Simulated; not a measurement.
# Pt6C3B2Br3, a composed functional: a self-consistent calculation at fixed positions

Program: an electronic-structure code (development build), plane waves with its own PAW datasets. The cell is a known structure type with other elements put in, then strained and with its atoms displaced. It was generated, and needn't be a real material.

## Input

Lengths are in Å, energies in eV and positions fractional. Keys for the starting density, mixing and convergence are left out.

```yaml
crystal:
  lattice:
    - [7.81616, 0.049024, 0.269362]
    - [0.021822, 3.585787, 0.072238]
    - [-3.262622, 0.155779, 8.234681]
  atoms:
    - { symbol: Pt, position: [0.370566, 0.494086, 0.209479] }
    - { symbol: Pt, position: [0.618086, 0.487285, 0.781432] }
    - { symbol: Pt, position: [0.291798, 0.977855, 0.485204] }
    - { symbol: Pt, position: [0.708081, 0.01119, 0.502283] }
    - { symbol: C, position: [0.524622, 0.488631, 0.498636] }
    - { symbol: B, position: [0.081554, 0.001302, 0.067145] }
    - { symbol: B, position: [0.909793, 0.986933, 0.928698] }
    - { symbol: Br, position: [0.651429, 0.990787, 0.187718] }
    - { symbol: Br, position: [0.346045, 0.005285, 0.806027] }
    - { symbol: Br, position: [0.993894, 0.476146, 0.498947] }
    - { symbol: Pt, position: [0.940587, 0.523917, 0.152656] }
    - { symbol: Pt, position: [0.047735, 0.506828, 0.837333] }
    - { symbol: C, position: [0.16774, 0.030347, 0.231217] }
    - { symbol: C, position: [0.817131, 0.984697, 0.775437] }
kpoints:
  mp_grid: { grid: [3, 5, 2], shift: [0.5, 0.0, 0.5] }
magnetization:
  spin_polarized: false
scf:
  occupations: { method: fermi_dirac }
  lower_state_search: "off"
hamiltonian:
  pseudopotentials: { kind: paw }
  xc: { exchange: { pbe: 0.2, rpbe: 0.8 }, correlation: pbe }
basis:
  ecutwfc: 420
```

## Result

- Free energy: -84625.0796 eV per cell, -6044.6485 eV per atom (its zero depends on the PAW datasets)
- Energy extrapolated to zero smearing: -84624.9537 eV per cell
- Valence electrons: 147
- k-points at the start of the run: 15
- Spin: not polarised

Electrons near each atom are the smooth valence density's integral over a sphere (radii in Å: Pt 1.40, C 1.06, B 1.15, Br 1.40). The spheres may overlap, only waves up to 11 Å⁻¹ are summed, and the values aren't ionic charges.

| Atom | Electrons |
|---|---|
| Pt 1 | 16.66 |
| Pt 2 | 16.70 |
| Pt 3 | 16.73 |
| Pt 4 | 16.78 |
| C 5 | 3.32 |
| B 6 | 3.76 |
| B 7 | 3.97 |
| Br 8 | 6.02 |
| Br 9 | 6.02 |
| Br 10 | 6.02 |
| Pt 11 | 16.80 |
| Pt 12 | 16.76 |
| C 13 | 3.92 |
| C 14 | 4.00 |

Long-wave Fourier components of the smooth valence density, as its integral over the cell times exp(-iG·r), in electrons:

| h k l | d, Å | Re | Im |
|---|---|---|---|
| 0 0 1 | 8.337 | -7.03 | -0.46 |
| 1 0 0 | 7.364 | 2.37 | 1.28 |
| 1 0 -1 | 6.763 | 32.9 | -0.32 |
| 1 0 1 | 4.779 | 5.38 | -0.28 |
| 1 0 -2 | 4.301 | 0.45 | 1.22 |
| 0 0 2 | 4.168 | -10.6 | 0.26 |
| 2 0 -1 | 3.886 | 0.51 | -0.83 |
| 2 0 0 | 3.682 | 0.54 | 0.74 |
| 0 1 0 | 3.583 | -15.1 | 1.04 |
| 2 0 -2 | 3.382 | -31.8 | 1.04 |
| 0 1 1 | 3.342 | -28.7 | -0.37 |
| 1 1 0 | 3.256 | -9.57 | 2.15 |
| 0 1 -1 | 3.244 | -30.6 | 2.31 |
| 1 0 2 | 3.196 | 6.48 | 1.01 |

This state isn't known to be the ground state.
